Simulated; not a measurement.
# O8Tb2Bi4I2, PBE: a self-consistent calculation at fixed positions

Program: an electronic-structure code (development build), plane waves with its own PAW datasets. The cell is a slab in vacuum. It was generated, and needn't be a real material.

## Input

Lengths are in Å, energies in eV and positions fractional. Keys for the starting density, mixing and convergence are left out.

```yaml
crystal:
  lattice:
    - [3.829757, 0.0, 0.0]
    - [0.104444, 3.911544, 0.0]
    - [0.0, 0.0, 28.834521]
  atoms:
    - { symbol: O, position: [0.476849, 0.011734, 0.160002] }
    - { symbol: O, position: [0.404566, 0.02675, 0.496591] }
    - { symbol: O, position: [0.953395, 0.513169, 0.160235] }
    - { symbol: O, position: [0.914965, 0.524971, 0.494098] }
    - { symbol: O, position: [0.457437, 0.012718, 0.259363] }
    - { symbol: O, position: [0.373354, 0.041346, 0.594069] }
    - { symbol: O, position: [0.971317, 0.518661, 0.253687] }
    - { symbol: O, position: [0.896093, 0.520464, 0.593715] }
    - { symbol: Tb, position: [0.977097, 0.020571, 0.207916] }
    - { symbol: Tb, position: [0.902055, 0.010636, 0.545682] }
    - { symbol: Bi, position: [0.485592, 0.497911, 0.123795] }
    - { symbol: Bi, position: [0.429393, 0.514633, 0.461001] }
    - { symbol: Bi, position: [0.428374, 0.507294, 0.2948] }
    - { symbol: Bi, position: [0.380109, 0.531889, 0.630825] }
    - { symbol: I, position: [0.989647, 0.991427, 0.039783] }
    - { symbol: I, position: [0.93937, 0.004761, 0.37876] }
kpoints:
  mp_grid: { grid: [5, 5, 1], shift: [0.5, 0.5, 0.0] }
magnetization:
  spin_polarized: false
scf:
  occupations: { method: fermi_dirac }
  lower_state_search: "off"
hamiltonian:
  pseudopotentials: { kind: paw }
  xc: pbe
basis:
  ecutwfc: 420
```

## Result

- Free energy: -89035.6774 eV per cell, -5564.7298 eV per atom (its zero depends on the PAW datasets)
- Energy extrapolated to zero smearing: -89034.9265 eV per cell
- Valence electrons: 180
- k-points at the start of the run: 13
- Spin: not polarised

Electrons near each atom are the smooth valence density's integral over a sphere (radii in Å: O 0.95, Tb 1.40, Bi 1.40, I 1.40). The spheres may overlap, only waves up to 11 Å⁻¹ are summed, and the values aren't ionic charges.

| Atom | Electrons |
|---|---|
| O 1 | 5.71 |
| O 2 | 5.71 |
| O 3 | 5.72 |
| O 4 | 5.74 |
| O 5 | 5.69 |
| O 6 | 5.69 |
| O 7 | 5.70 |
| O 8 | 5.70 |
| Tb 9 | 16.90 |
| Tb 10 | 16.92 |
| Bi 11 | 12.82 |
| Bi 12 | 12.87 |
| Bi 13 | 12.78 |
| Bi 14 | 12.84 |
| I 15 | 15.01 |
| I 16 | 15.12 |

Long-wave Fourier components of the smooth valence density, as its integral over the cell times exp(-iG·r), in electrons:

| h k l | d, Å | Re | Im |
|---|---|---|---|
| 0 0 1 | 28.834 | -43.1 | -61.9 |
| 0 0 2 | 14.417 | 14.2 | -45.1 |
| 0 0 3 | 9.611 | -20.3 | 22.2 |
| 0 0 4 | 7.209 | 2.58 | -11.4 |
| 0 0 5 | 5.767 | 12.6 | -7.65 |
| 0 0 6 | 4.806 | 2.02 | -1.48 |
| 0 0 7 | 4.119 | -2.35 | -12.9 |
| 0 1 0 | 3.912 | 12.8 | 0.32 |
| 0 1 1 | 3.876 | 3.19 | -9.66 |
| 0 1 -1 | 3.876 | 6.78 | 8.75 |
| 1 0 0 | 3.828 | 14.4 | -1.28 |
| 1 0 1 | 3.795 | 7.41 | -7.68 |
| 1 0 -1 | 3.795 | 2.00 | 9.06 |
| 0 1 2 | 3.775 | 10.9 | 2.79 |

This state isn't known to be the ground state.
